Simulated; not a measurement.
# TiCoSn, a composed functional: a self-consistent calculation at fixed positions

Program: an electronic-structure code (development build), plane waves with its own PAW datasets. The cell matches entry 1540334 of the Crystallography Open Database, at 1.031 times its volume per atom.

## Input

Lengths are in Å, energies in eV and positions fractional. Keys for the starting density, mixing and convergence are left out.

```yaml
crystal:
  lattice:
    - [0.0, 3.034897, 3.034897]
    - [3.034897, 0.0, 3.034897]
    - [3.034897, 3.034897, 0.0]
  atoms:
    - { symbol: Ti, position: [0.25, 0.25, 0.25] }
    - { symbol: Co, position: [0.0, 0.0, 0.0] }
    - { symbol: Sn, position: [0.5, 0.5, 0.5] }
kpoints:
  mp_grid: { grid: [5, 5, 5], shift: [0.0, 0.0, 0.0] }
magnetization:
  spin_polarized: false
scf:
  occupations: { method: fermi_dirac, width: 0.0131 }
  lower_state_search: "off"
hamiltonian:
  pseudopotentials: { kind: paw }
  xc: { exchange: r2scan, correlation: pbesol }
basis:
  ecutwfc: 500
```

## Result

- Free energy: -13690.0249 eV per cell, -4563.3416 eV per atom (its zero depends on the PAW datasets)
- Energy extrapolated to zero smearing: -13690.0244 eV per cell
- Valence electrons: 43
- k-points at the start of the run: 10
- Spin: not polarised

Electrons near each atom are the smooth valence density's integral over a sphere (radii in Å: Ti 1.40, Co 1.39, Sn 1.40). The spheres may overlap, only waves up to 11 Å⁻¹ are summed, and the values aren't ionic charges.

| Atom | Electrons |
|---|---|
| Ti 1 | 11.13 |
| Co 2 | 16.50 |
| Sn 3 | 12.50 |

Long-wave Fourier components of the smooth valence density, as its integral over the cell times exp(-iG·r), in electrons:

| h k l | d, Å | Re | Im |
|---|---|---|---|
| 0 0 1 | 3.504 | 4.33 | -8.10 |
| 0 1 0 | 3.504 | 4.33 | -8.10 |
| 1 0 0 | 3.504 | 4.33 | -8.10 |
| 1 1 1 | 3.504 | 4.33 | 8.10 |
| 0 1 1 | 3.035 | 13.6 | 0.00 |
| 1 0 1 | 3.035 | 13.6 | 0.00 |
| 1 1 0 | 3.035 | 13.6 | 0.00 |
| 0 1 -1 | 2.146 | 21.1 | 0.00 |
| 1 0 -1 | 2.146 | 21.1 | 0.00 |
| 1 1 2 | 2.146 | 21.1 | 0.00 |
| 1 2 1 | 2.146 | 21.1 | 0.00 |
| 1 -1 0 | 2.146 | 21.1 | 0.00 |
| 2 1 1 | 2.146 | 21.1 | 0.00 |
| 0 1 2 | 1.830 | 4.23 | 4.21 |

This state isn't known to be the ground state.
